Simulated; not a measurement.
# OsMnAs2Zn, PBE0: a self-consistent calculation at fixed positions

Program: an electronic-structure code (development build), plane waves with its own PAW datasets. The cell is a crystal's, with a point defect. It was generated, and needn't be a real material.

## Input

Lengths are in Å, energies in eV and positions fractional. Keys for the starting density, mixing and convergence are left out.

```yaml
crystal:
  lattice:
    - [4.06121, -0.031092, -0.012467]
    - [-2.057532, 3.574083, 0.005584]
    - [-0.019989, -0.001202, 6.471586]
  atoms:
    - { symbol: Os, position: [0.290548, 0.626471, 0.404154], spin: 1.4 }
    - { symbol: Mn, position: [0.715517, 0.403299, 0.62613], spin: 3.15 }
    - { symbol: As, position: [0.373145, 0.660032, 0.782234] }
    - { symbol: As, position: [0.559094, 0.264084, 0.237483] }
    - { symbol: Zn, position: [0.945178, 0.023988, 5.0e-06] }
  symmetry: { detect: false, time_reversal: true }
kpoints:
  mp_grid: { grid: [3, 3, 2], shift: [0, 0, 0] }
magnetization:
  spin_polarized: true
scf:
  occupations: { method: fermi_dirac }
hamiltonian:
  pseudopotentials: { kind: paw }
  xc: pbe0
basis:
  ecutwfc: 420
```

## Result

The hybrid ran on the mesh above. Its free energy and density were then corrected to a 5×5×3 mesh, by adding the change that a PBE run showed between the two meshes.

- Free energy: -28313.4166 eV per cell, -5662.6833 eV per atom (its zero depends on the PAW datasets)
- Valence electrons: 73
- k-points at the start of the run: 10
- Spin: collinear
- Total spin moment of the cell: about 4.6 μB

Electrons near each atom are the smooth valence density's integral over a sphere (radii in Å: Os 1.40, Mn 1.40, As 1.40, Zn 1.40). The spheres may overlap, only waves up to 11 Å⁻¹ are summed, and the values aren't ionic charges. The spin moments are the program's own, from other spheres that don't overlap.

| Atom | Electrons | Spin moment, μB |
|---|---|---|
| Os 1 | 14.88 | 0.26 |
| Mn 2 | 14.38 | 3.92 |
| As 3 | 14.41 | -0.03 |
| As 4 | 14.22 | -0.02 |
| Zn 5 | 11.10 | 0.03 |

Long-wave Fourier components of the smooth valence density, as its integral over the cell times exp(-iG·r), in electrons:

| h k l | d, Å | Re | Im |
|---|---|---|---|
| 0 0 1 | 6.471 | -6.45 | 1.56 |
| 0 1 0 | 3.558 | -14.6 | -1.91 |
| 1 -1 0 | 3.550 | -7.33 | 3.20 |
| 1 0 0 | 3.504 | -14.5 | -0.01 |
| 0 0 2 | 3.236 | -7.88 | 0.90 |
| 1 -1 -1 | 3.119 | 21.8 | 5.05 |
| 0 1 -1 | 3.119 | 29.5 | 5.28 |
| 0 1 1 | 3.117 | 8.21 | -8.67 |
| 1 -1 1 | 3.106 | 5.47 | 5.95 |
| 1 0 -1 | 3.088 | 10.9 | -0.27 |
| 1 0 1 | 3.074 | 7.81 | 4.09 |
| 1 -1 -2 | 2.398 | 27.5 | 6.47 |
| 0 1 -2 | 2.394 | 24.3 | 1.30 |
| 0 1 2 | 2.393 | -3.27 | 3.60 |

This state isn't known to be the ground state.
